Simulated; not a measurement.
# TiK2Cl6, r2SCAN: a self-consistent calculation at fixed positions

Program: an electronic-structure code (development build), plane waves with its own PAW datasets. The cell is a known structure type with other elements put in, then strained and with its atoms displaced. It was generated, and needn't be a real material.

## Input

Lengths are in Å, energies in eV and positions fractional. Keys for the starting density, mixing and convergence are left out.

```yaml
crystal:
  lattice:
    - [-0.044939, 4.758101, 5.00619]
    - [4.6762, -0.017782, 4.979033]
    - [4.635729, 4.690472, 0.022689]
  atoms:
    - { symbol: Ti, position: [0.998809, 0.002986, 0.984965] }
    - { symbol: K, position: [0.256932, 0.258239, 0.252507] }
    - { symbol: K, position: [0.757592, 0.758689, 0.747881] }
    - { symbol: Cl, position: [0.771952, 0.230408, 0.232979] }
    - { symbol: Cl, position: [0.21786, 0.771062, 0.226855] }
    - { symbol: Cl, position: [0.247625, 0.771649, 0.767145] }
    - { symbol: Cl, position: [0.801683, 0.260828, 0.736207] }
    - { symbol: Cl, position: [0.210732, 0.232024, 0.796476] }
    - { symbol: Cl, position: [0.771187, 0.75865, 0.19373] }
kpoints:
  mp_grid: { grid: [3, 3, 4], shift: [0.0, 0.5, 0.5] }
magnetization:
  spin_polarized: false
scf:
  occupations: { method: gaussian, width: 0.1453 }
  lower_state_search: "off"
hamiltonian:
  pseudopotentials: { kind: paw }
  xc: r2scan
basis:
  ecutwfc: 500
```

## Result

- Free energy: -12107.6637 eV per cell, -1345.2960 eV per atom (its zero depends on the PAW datasets)
- Energy extrapolated to zero smearing: -12107.6637 eV per cell
- Valence electrons: 72
- k-points at the start of the run: 18
- Spin: not polarised

Electrons near each atom are the smooth valence density's integral over a sphere (radii in Å: Ti 1.40, K 1.40, Cl 1.28). The spheres may overlap, only waves up to 11 Å⁻¹ are summed, and the values aren't ionic charges.

| Atom | Electrons |
|---|---|
| Ti 1 | 11.89 |
| K 2 | 7.80 |
| K 3 | 7.81 |
| Cl 4 | 6.33 |
| Cl 5 | 6.35 |
| Cl 6 | 6.37 |
| Cl 7 | 6.37 |
| Cl 8 | 6.35 |
| Cl 9 | 6.28 |

Long-wave Fourier components of the smooth valence density, as its integral over the cell times exp(-iG·r), in electrons:

| h k l | d, Å | Re | Im |
|---|---|---|---|
| 1 0 0 | 5.588 | 16.1 | -0.02 |
| 0 1 0 | 5.548 | 12.8 | -0.20 |
| 1 1 1 | 5.516 | 14.2 | 0.41 |
| 0 0 1 | 5.482 | 14.8 | 1.00 |
| 1 1 0 | 4.981 | 6.74 | -2.11 |
| 1 0 1 | 4.732 | 6.87 | 1.32 |
| 0 1 1 | 4.678 | 6.51 | 2.32 |
| 2 1 1 | 3.449 | 11.9 | -2.67 |
| 0 1 -1 | 3.413 | 11.5 | 0.26 |
| 1 0 -1 | 3.411 | 11.5 | -2.30 |
| 1 2 1 | 3.409 | 10.7 | -2.99 |
| 1 -1 0 | 3.357 | 11.2 | 0.63 |
| 1 1 2 | 3.297 | 10.4 | 1.34 |
| 2 1 0 | 2.986 | 7.38 | -1.27 |

This state isn't known to be the ground state.
